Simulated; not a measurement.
# HfNbO3, HSE06: a self-consistent calculation at fixed positions

Program: an electronic-structure code (development build), plane waves with its own PAW datasets. The cell is a known structure type with other elements put in, then strained and with its atoms displaced. It was generated, and needn't be a real material.

## Input

Lengths are in Å, energies in eV and positions fractional. Keys for the starting density, mixing and convergence are left out.

```yaml
crystal:
  lattice:
    - [3.875369, 0.013842, 0.008815]
    - [0.013842, 3.878674, 0.002951]
    - [0.008815, 0.002951, 3.858384]
  atoms:
    - { symbol: Hf, position: [0.001477, 0.001731, 0.00815] }
    - { symbol: Nb, position: [0.495896, 0.498408, 0.481158], spin: 1.0 }
    - { symbol: O, position: [0.491991, 0.504661, 0.995577] }
    - { symbol: O, position: [0.003642, 0.503815, 0.512215] }
    - { symbol: O, position: [0.482658, 0.011569, 0.497928] }
kpoints:
  mp_grid: { grid: [5, 5, 5], shift: [0, 0, 0] }
magnetization:
  spin_polarized: true
scf:
  occupations: { method: fermi_dirac, width: 0.0192 }
hamiltonian:
  pseudopotentials: { kind: paw }
  xc: hse06
basis:
  ecutwfc: 420
```

## Result

- Free energy: -21977.4709 eV per cell, -4395.4942 eV per atom (its zero depends on the PAW datasets)
- Energy extrapolated to zero smearing: -21977.4704 eV per cell
- Valence electrons: 57
- k-points at the start of the run: 63
- Spin: collinear
- Total spin moment of the cell: about 1.8 μB

Electrons near each atom are the smooth valence density's integral over a sphere (radii in Å: Hf 1.40, Nb 1.40, O 0.95). The spheres may overlap, only waves up to 11 Å⁻¹ are summed, and the values aren't ionic charges. The spin moments are the program's own, from other spheres that don't overlap.

| Atom | Electrons | Spin moment, μB |
|---|---|---|
| Hf 1 | 23.67 | 0.83 |
| Nb 2 | 12.78 | 0.09 |
| O 3 | 5.87 | 0.01 |
| O 4 | 5.85 | 0.01 |
| O 5 | 5.86 | 0.01 |

Long-wave Fourier components of the smooth valence density, as its integral over the cell times exp(-iG·r), in electrons:

| h k l | d, Å | Re | Im |
|---|---|---|---|
| 0 1 0 | 3.879 | 6.34 | -0.40 |
| 1 0 0 | 3.875 | 6.39 | -1.33 |
| 0 0 1 | 3.858 | 6.38 | -1.57 |
| 1 1 0 | 2.751 | 18.2 | 0.03 |
| 1 0 1 | 2.740 | 18.1 | 0.50 |
| 0 1 1 | 2.737 | 18.0 | -0.39 |
| 0 1 -1 | 2.733 | 18.1 | 0.83 |
| 1 -1 0 | 2.732 | 18.1 | -0.32 |
| 1 0 -1 | 2.728 | 18.0 | 0.20 |
| 1 1 1 | 2.245 | 19.6 | -1.79 |
| 1 1 -1 | 2.236 | 19.6 | 0.96 |
| 1 -1 1 | 2.232 | 19.5 | -0.51 |
| 1 -1 -1 | 2.227 | 19.5 | 2.22 |
| 0 2 0 | 1.939 | 24.1 | -0.93 |

This state isn't known to be the ground state.
